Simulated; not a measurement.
# Ag4Eu2Si4, PBE +U: a self-consistent calculation at fixed positions

Program: an electronic-structure code (development build), plane waves with its own PAW datasets. The cell matches entry 2310072 of the Crystallography Open Database, at 0.991 times its volume per atom.

## Input

Lengths are in Å, energies in eV and positions fractional. Keys for the starting density, mixing and convergence are left out.

```yaml
crystal:
  lattice:
    - [0.0, 4.15741696, 0.0]
    - [2.07870848, -2.07870848, 5.55319244]
    - [-4.15741696, 0.0, 11.10638488]
  atoms:
    - { symbol: Ag, position: [0.125, 0.25, 0.625] }
    - { symbol: Ag, position: [0.625, 0.25, 0.125] }
    - { symbol: Ag, position: [0.375, 0.75, 0.875] }
    - { symbol: Ag, position: [0.875, 0.75, 0.375] }
    - { symbol: Eu, position: [0.0, 0.0, 0.0], spin: 7.0 }
    - { symbol: Eu, position: [0.5, 0.0, 0.5], spin: 7.0 }
    - { symbol: Si, position: [0.189, 0.378, 0.189] }
    - { symbol: Si, position: [0.689, 0.378, 0.689] }
    - { symbol: Si, position: [0.311, 0.622, 0.311] }
    - { symbol: Si, position: [0.811, 0.622, 0.811] }
kpoints:
  mp_grid: { grid: [5, 5, 3], shift: [0.0, 0.5, 0.0] }
magnetization:
  spin_polarized: true
scf:
  occupations: { method: methfessel_paxton, width: 0.1983 }
  lower_state_search: full
hamiltonian:
  pseudopotentials: { kind: paw }
  xc: pbe
  hubbard:
    projectors: all-electron-ortho-atomic
    sites: [{ species: Eu, l: f, u_eff: 4.7 }]
basis:
  ecutwfc: 420
```

## Result

- Free energy: -50440.1649 eV per cell, -5044.0165 eV per atom (its zero depends on the PAW datasets)
- Energy extrapolated to zero smearing: -50440.1637 eV per cell
- Valence electrons: 126
- k-points at the start of the run: 38 (the crystal's symmetry wasn't imposed)
- Spin: collinear
- Total spin moment of the cell: about 0.0 μB

Electrons near each atom are the smooth valence density's integral over a sphere (radii in Å: Ag 1.40, Eu 1.40, Si 1.40). The spheres may overlap, only waves up to 11 Å⁻¹ are summed, and the values aren't ionic charges. The spin moments are the program's own, from other spheres that don't overlap.

| Atom | Electrons | Spin moment, μB |
|---|---|---|
| Ag 1 | 18.34 | 0.00 |
| Ag 2 | 18.34 | 0.00 |
| Ag 3 | 18.34 | 0.00 |
| Ag 4 | 18.34 | 0.00 |
| Eu 5 | 14.87 | -6.87 |
| Eu 6 | 14.87 | 6.87 |
| Si 7 | 3.41 | 0.00 |
| Si 8 | 3.41 | 0.00 |
| Si 9 | 3.41 | 0.00 |
| Si 10 | 3.41 | 0.00 |

Long-wave Fourier components of the smooth valence density, as the integral over the cell of the density times exp(-iG·r), in electrons:

| h k l | d, Å | Re | Im |
|---|---|---|---|
| 0 1 2 | 5.553 | -38.2 | 0.00 |
| 0 0 2 | 3.894 | 18.2 | 0.00 |
| 0 1 0 | 3.894 | 18.2 | 0.00 |
| 1 0 1 | 3.894 | 18.2 | 0.00 |
| 1 -1 -1 | 3.894 | 18.2 | 0.00 |
| 1 0 -1 | 2.940 | -26.6 | 0.00 |
| 1 -1 1 | 2.940 | -26.6 | 0.00 |
| 0 2 4 | 2.777 | 62.1 | 0.00 |
| 0 1 4 | 2.765 | 20.3 | 0.00 |
| 0 2 2 | 2.765 | 20.3 | 0.00 |
| 1 1 3 | 2.765 | 20.3 | 0.00 |
| 1 -2 -3 | 2.765 | 20.3 | 0.00 |
| 1 0 3 | 2.598 | 61.8 | 0.00 |
| 1 1 1 | 2.598 | 61.8 | 0.00 |

This state isn't known to be the ground state.
